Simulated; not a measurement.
# SbYNi, PBE: a self-consistent calculation at fixed positions

Program: an electronic-structure code (development build), plane waves with its own PAW datasets. The cell is a known structure type with other elements put in, at an estimated volume. It was generated, and needn't be a real material.

## Input

Lengths are in Å, energies in eV and positions fractional. Keys for the starting density, mixing and convergence are left out.

```yaml
crystal:
  lattice:
    - [0.0, 3.143579, 3.143579]
    - [3.143579, 0.0, 3.143579]
    - [3.143579, 3.143579, 0.0]
  atoms:
    - { symbol: Sb, position: [0.0, 0.0, 0.0] }
    - { symbol: "Y", position: [0.5, 0.5, 0.5] }
    - { symbol: Ni, position: [0.25, 0.25, 0.25] }
kpoints:
  mp_grid: { grid: [5, 5, 5], shift: [0.0, 0.0, 0.0] }
magnetization:
  spin_polarized: false
scf:
  occupations: { method: gaussian, width: 0.2359 }
  lower_state_search: "off"
hamiltonian:
  pseudopotentials: { kind: paw }
  xc: pbe
basis:
  ecutwfc: 420
```

## Result

- Free energy: -16175.5742 eV per cell, -5391.8581 eV per atom (its zero depends on the PAW datasets)
- Energy extrapolated to zero smearing: -16175.5714 eV per cell
- Valence electrons: 44
- k-points at the start of the run: 10
- Spin: not polarised

Electrons near each atom are the smooth valence density's integral over a sphere (radii in Å: Sb 1.40, Y 1.40, Ni 1.38). The spheres may overlap, only waves up to 11 Å⁻¹ are summed, and the values aren't ionic charges.

| Atom | Electrons |
|---|---|
| Sb 1 | 13.29 |
| Y 2 | 9.06 |
| Ni 3 | 17.84 |

Long-wave Fourier components of the smooth valence density, as its integral over the cell times exp(-iG·r), in electrons:

| h k l | d, Å | Re | Im |
|---|---|---|---|
| 1 1 1 | 3.630 | 3.85 | 14.8 |
| 0 1 0 | 3.630 | 3.85 | -14.8 |
| 1 0 0 | 3.630 | 3.85 | -14.8 |
| 0 0 1 | 3.630 | 3.85 | -14.8 |
| 0 1 1 | 3.144 | 0.82 | 0.00 |
| 1 0 1 | 3.144 | 0.82 | 0.00 |
| 1 1 0 | 3.144 | 0.82 | 0.00 |
| 1 1 2 | 2.223 | 21.4 | 0.00 |
| 1 2 1 | 2.223 | 21.4 | 0.00 |
| 1 -1 0 | 2.223 | 21.4 | 0.00 |
| 2 1 1 | 2.223 | 21.4 | 0.00 |
| 0 1 -1 | 2.223 | 21.4 | 0.00 |
| 1 0 -1 | 2.223 | 21.4 | 0.00 |
| 1 2 2 | 1.896 | 2.91 | -9.92 |

This state isn't known to be the ground state.
